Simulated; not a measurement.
# Cr4P4, r2SCAN +U: a self-consistent calculation at fixed positions

Program: an electronic-structure code (development build), plane waves with its own PAW datasets. The cell is strained, with displaced atoms. It was generated, and needn't be a real material.

## Input

Lengths are in Å, energies in eV and positions fractional. Keys for the starting density, mixing and convergence are left out.

```yaml
crystal:
  lattice:
    - [5.989115, 0.030737, -0.089775]
    - [0.027767, 5.214873, 0.11906]
    - [-0.047306, 0.069448, 3.039595]
  atoms:
    - { symbol: Cr, position: [0.170389, 0.016122, 0.236391] }
    - { symbol: Cr, position: [0.827301, 0.991572, 0.799112] }
    - { symbol: Cr, position: [0.657391, 0.469242, 0.727371] }
    - { symbol: Cr, position: [0.326676, 0.479633, 0.273793] }
    - { symbol: P, position: [0.631199, 0.184026, 0.285327] }
    - { symbol: P, position: [0.378004, 0.808281, 0.74746] }
    - { symbol: P, position: [0.114851, 0.317275, 0.695111] }
    - { symbol: P, position: [0.858756, 0.690791, 0.226178] }
kpoints:
  mp_grid: { grid: [3, 4, 6], shift: [0.0, 0.5, 0.0] }
magnetization:
  spin_polarized: false
scf:
  occupations: { method: fermi_dirac, width: 0.0151 }
  lower_state_search: "off"
hamiltonian:
  pseudopotentials: { kind: paw }
  xc: r2scan
  hubbard:
    projectors: all-electron-ortho-atomic
    sites: [{ species: Cr, l: d, u_eff: 4.26 }]
basis:
  ecutwfc: 500
```

## Result

- Free energy: -16547.3213 eV per cell, -2068.4152 eV per atom (its zero depends on the PAW datasets)
- Energy extrapolated to zero smearing: -16547.3210 eV per cell
- Valence electrons: 76
- k-points at the start of the run: 36
- Spin: not polarised

Electrons near each atom are the smooth valence density's integral over a sphere (radii in Å: Cr 1.40, P 1.39). The spheres may overlap, only waves up to 11 Å⁻¹ are summed, and the values aren't ionic charges.

| Atom | Electrons |
|---|---|
| Cr 1 | 14.37 |
| Cr 2 | 14.64 |
| Cr 3 | 14.57 |
| Cr 4 | 14.50 |
| P 5 | 5.63 |
| P 6 | 5.13 |
| P 7 | 5.55 |
| P 8 | 5.37 |

Eigenvalues of the Hubbard occupation matrices (for one spin):

- Cr 1 3d: 0.26 0.38 0.61 0.63 0.84
- Cr 2 3d: 0.26 0.32 0.63 0.73 0.79
- Cr 3 3d: 0.28 0.44 0.58 0.64 0.80
- Cr 4 3d: 0.24 0.32 0.63 0.69 0.83

Long-wave Fourier components of the smooth valence density, as the integral over the cell of the density times exp(-iG·r), in electrons:

| h k l | d, Å | Re | Im |
|---|---|---|---|
| 1 0 0 | 5.987 | -0.91 | 0.04 |
| 0 1 0 | 5.210 | 0.20 | -4.37 |
| 1 1 0 | 3.953 | 17.4 | 2.04 |
| 1 -1 0 | 3.908 | 19.3 | -0.30 |
| 0 0 1 | 3.036 | 0.13 | -0.39 |
| 2 0 0 | 2.993 | -19.9 | -1.09 |
| 1 0 -1 | 2.742 | 29.3 | 3.22 |
| 0 1 1 | 2.677 | 5.11 | 1.02 |
| 1 0 1 | 2.675 | -23.1 | 1.13 |
| 2 1 0 | 2.608 | -7.51 | 1.91 |
| 0 2 0 | 2.605 | 29.3 | 4.61 |
| 2 -1 0 | 2.583 | 4.85 | -0.59 |
| 0 1 -1 | 2.572 | 6.54 | 1.62 |
| 1 -1 -1 | 2.464 | 2.61 | 3.57 |

This state isn't known to be the ground state. Spin polarisation was switched off, and a magnetic state may lie much lower.
